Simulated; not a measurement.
# Fe4Cr4O12, PBE +U: a self-consistent calculation at fixed positions

Program: an electronic-structure code (development build), plane waves with its own PAW datasets. The cell is a known structure type with other elements put in, at an estimated volume. It was generated, and needn't be a real material.

## Input

Lengths are in Å, energies in eV and positions fractional. Keys for the starting density, mixing and convergence are left out.

```yaml
crystal:
  lattice:
    - [0.0, 8.56719438, 0.0]
    - [-4.94627616, 5.71145963, 4.56402905]
    - [0.0, 5.71145963, 4.56402905]
  atoms:
    - { symbol: Fe, position: [0.28926, 0.0, 0.06611], spin: 4.0 }
    - { symbol: Fe, position: [0.78926, 0.5, 0.56611], spin: 4.0 }
    - { symbol: Fe, position: [0.21074, 0.5, 0.43389], spin: 4.0 }
    - { symbol: Fe, position: [0.71074, 0.0, 0.93389], spin: 4.0 }
    - { symbol: Cr, position: [0.2072, 0.5, 0.9392], spin: 3.0 }
    - { symbol: Cr, position: [0.7072, 0.0, 0.4392], spin: 3.0 }
    - { symbol: Cr, position: [0.2928, 0.0, 0.5608], spin: 3.0 }
    - { symbol: Cr, position: [0.7928, 0.5, 0.0608], spin: 3.0 }
    - { symbol: O, position: [0.02154, 0.19423, 0.54095] }
    - { symbol: O, position: [0.52154, 0.69423, 0.04095] }
    - { symbol: O, position: [0.156935, 0.670375, 0.064805] }
    - { symbol: O, position: [0.656935, 0.170375, 0.564805] }
    - { symbol: O, position: [0.351165, 0.135395, 0.599785] }
    - { symbol: O, position: [0.851165, 0.635395, 0.099785] }
    - { symbol: O, position: [0.47846, 0.30577, 0.95905] }
    - { symbol: O, position: [0.97846, 0.80577, 0.45905] }
    - { symbol: O, position: [0.343065, 0.829625, 0.435195] }
    - { symbol: O, position: [0.843065, 0.329625, 0.935195] }
    - { symbol: O, position: [0.148835, 0.364605, 0.900215] }
    - { symbol: O, position: [0.648835, 0.864605, 0.400215] }
kpoints:
  mp_grid: { grid: [4, 4, 5], shift: [0.0, 0.0, 0.0] }
magnetization:
  spin_polarized: true
scf:
  occupations: { method: tetrahedron }
hamiltonian:
  pseudopotentials: { kind: paw }
  xc: pbe
  hubbard:
    projectors: all-electron-ortho-atomic
    sites:
      - { species: Cr, l: d, u_eff: 3.61 }
      - { species: Fe, l: d, u_eff: 6.66 }
basis:
  ecutwfc: 420
```

## Result

- Free energy: -38223.5656 eV per cell, -1911.1783 eV per atom (its zero depends on the PAW datasets)
- Valence electrons: 192
- k-points at the start of the run: 42
- Spin: collinear
- Total spin moment of the cell: about 8.0 μB

Electrons near each atom are the smooth valence density's integral over a sphere (radii in Å: Fe 1.40, Cr 1.40, O 0.95). The spheres may overlap, only waves up to 11 Å⁻¹ are summed, and the values aren't ionic charges. The spin moments are the program's own, from other spheres that don't overlap.

| Atom | Electrons | Spin moment, μB |
|---|---|---|
| Fe 1 | 15.51 | 3.88 |
| Fe 2 | 15.51 | 3.88 |
| Fe 3 | 15.51 | 3.88 |
| Fe 4 | 15.51 | 3.88 |
| Cr 5 | 14.84 | -2.15 |
| Cr 6 | 14.84 | -2.15 |
| Cr 7 | 14.84 | -2.15 |
| Cr 8 | 14.84 | -2.15 |
| O 9 | 5.81 | 0.16 |
| O 10 | 5.81 | 0.16 |
| O 11 | 5.81 | 0.16 |
| O 12 | 5.81 | 0.16 |
| O 13 | 5.81 | 0.16 |
| O 14 | 5.81 | 0.16 |
| O 15 | 5.81 | 0.16 |
| O 16 | 5.81 | 0.16 |
| O 17 | 5.81 | 0.16 |
| O 18 | 5.81 | 0.16 |
| O 19 | 5.81 | 0.16 |
| O 20 | 5.81 | 0.16 |

Long-wave Fourier components of the smooth valence density, as the integral over the cell of the density times exp(-iG·r), in electrons:

| h k l | d, Å | Re | Im |
|---|---|---|---|
| 0 1 1 | 4.564 | 0.47 | 0.00 |
| 1 0 1 | 4.088 | -0.75 | 0.00 |
| 1 2 1 | 4.088 | -0.75 | 0.00 |
| 2 1 1 | 4.088 | -0.75 | 0.00 |
| 1 1 0 | 3.631 | -29.1 | 0.00 |
| 1 -1 0 | 3.631 | -29.1 | 0.00 |
| 2 2 2 | 3.631 | -29.1 | 0.00 |
| 2 0 0 | 2.674 | -61.5 | 0.00 |
| 1 1 2 | 2.674 | -61.5 | 0.00 |
| 1 3 2 | 2.674 | -61.5 | 0.00 |
| 0 2 0 | 2.473 | 49.6 | 0.00 |
| 3 1 2 | 2.473 | 49.6 | 0.00 |
| 3 3 2 | 2.473 | 49.6 | 0.00 |
| 1 0 -1 | 2.307 | 0.72 | 0.00 |

This state isn't known to be the ground state.
